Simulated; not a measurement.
# Bi2Cd2I2Se4, PBE: a self-consistent calculation at fixed positions

Program: an electronic-structure code (development build), plane waves with its own PAW datasets. The cell is strained, with displaced atoms. It was generated, and needn't be a real material.

## Input

Lengths are in Å, energies in eV and positions fractional. Keys for the starting density, mixing and convergence are left out.

```yaml
crystal:
  lattice:
    - [-0.047025, 4.109383, 0.0451]
    - [6.704664, -2.131303, 0.021392]
    - [0.087574, -0.111406, -10.125829]
  atoms:
    - { symbol: Bi, position: [0.295367, 0.574549, 0.311972] }
    - { symbol: Bi, position: [0.703092, 0.428983, 0.689914] }
    - { symbol: Cd, position: [0.009256, 0.003925, 0.493575] }
    - { symbol: Cd, position: [0.009072, 0.011742, 0.002759] }
    - { symbol: I, position: [0.372236, 0.73418, 0.920616] }
    - { symbol: I, position: [0.650874, 0.27686, 0.072286] }
    - { symbol: Se, position: [0.934585, 0.842891, 0.256462] }
    - { symbol: Se, position: [0.068124, 0.156268, 0.742797] }
    - { symbol: Se, position: [0.363215, 0.719157, 0.555892] }
    - { symbol: Se, position: [0.649276, 0.288638, 0.449499] }
kpoints:
  mp_grid: { grid: [5, 3, 2], shift: [0.5, 0.5, 0.5] }
magnetization:
  spin_polarized: false
scf:
  occupations: { method: fermi_dirac }
  lower_state_search: "off"
hamiltonian:
  pseudopotentials: { kind: paw }
  xc: pbe
basis:
  ecutwfc: 420
```

## Result

- Free energy: -78208.2861 eV per cell, -7820.8286 eV per atom (its zero depends on the PAW datasets)
- Energy extrapolated to zero smearing: -78208.2860 eV per cell
- Valence electrons: 168
- k-points at the start of the run: 15
- Spin: not polarised

Electrons near each atom are the smooth valence density's integral over a sphere (radii in Å: Bi 1.40, Cd 1.40, I 1.40, Se 1.40). The spheres may overlap, only waves up to 11 Å⁻¹ are summed, and the values aren't ionic charges.

| Atom | Electrons |
|---|---|
| Bi 1 | 12.72 |
| Bi 2 | 12.73 |
| Cd 3 | 18.68 |
| Cd 4 | 18.72 |
| I 5 | 15.12 |
| I 6 | 15.13 |
| Se 7 | 15.05 |
| Se 8 | 15.02 |
| Se 9 | 15.02 |
| Se 10 | 15.06 |

Long-wave Fourier components of the smooth valence density, as its integral over the cell times exp(-iG·r), in electrons:

| h k l | d, Å | Re | Im |
|---|---|---|---|
| 0 0 1 | 10.124 | -12.2 | 0.10 |
| 0 1 0 | 6.680 | 19.2 | -1.18 |
| 0 1 1 | 5.580 | 20.9 | -1.70 |
| 0 1 -1 | 5.571 | -1.49 | -0.50 |
| 0 0 2 | 5.062 | 27.8 | 0.85 |
| 0 1 2 | 4.038 | 11.3 | -1.94 |
| 0 1 -2 | 4.031 | 36.7 | -3.83 |
| 1 -1 0 | 3.952 | 16.6 | 0.32 |
| 1 0 0 | 3.901 | 17.0 | -0.26 |
| 1 -1 -1 | 3.709 | 10.7 | 1.54 |
| 1 0 -1 | 3.666 | -5.70 | 3.07 |
| 1 -1 1 | 3.655 | -9.46 | 0.29 |
| 1 0 1 | 3.616 | 9.68 | -1.77 |
| 0 0 3 | 3.375 | 9.65 | -1.91 |

This state isn't known to be the ground state.
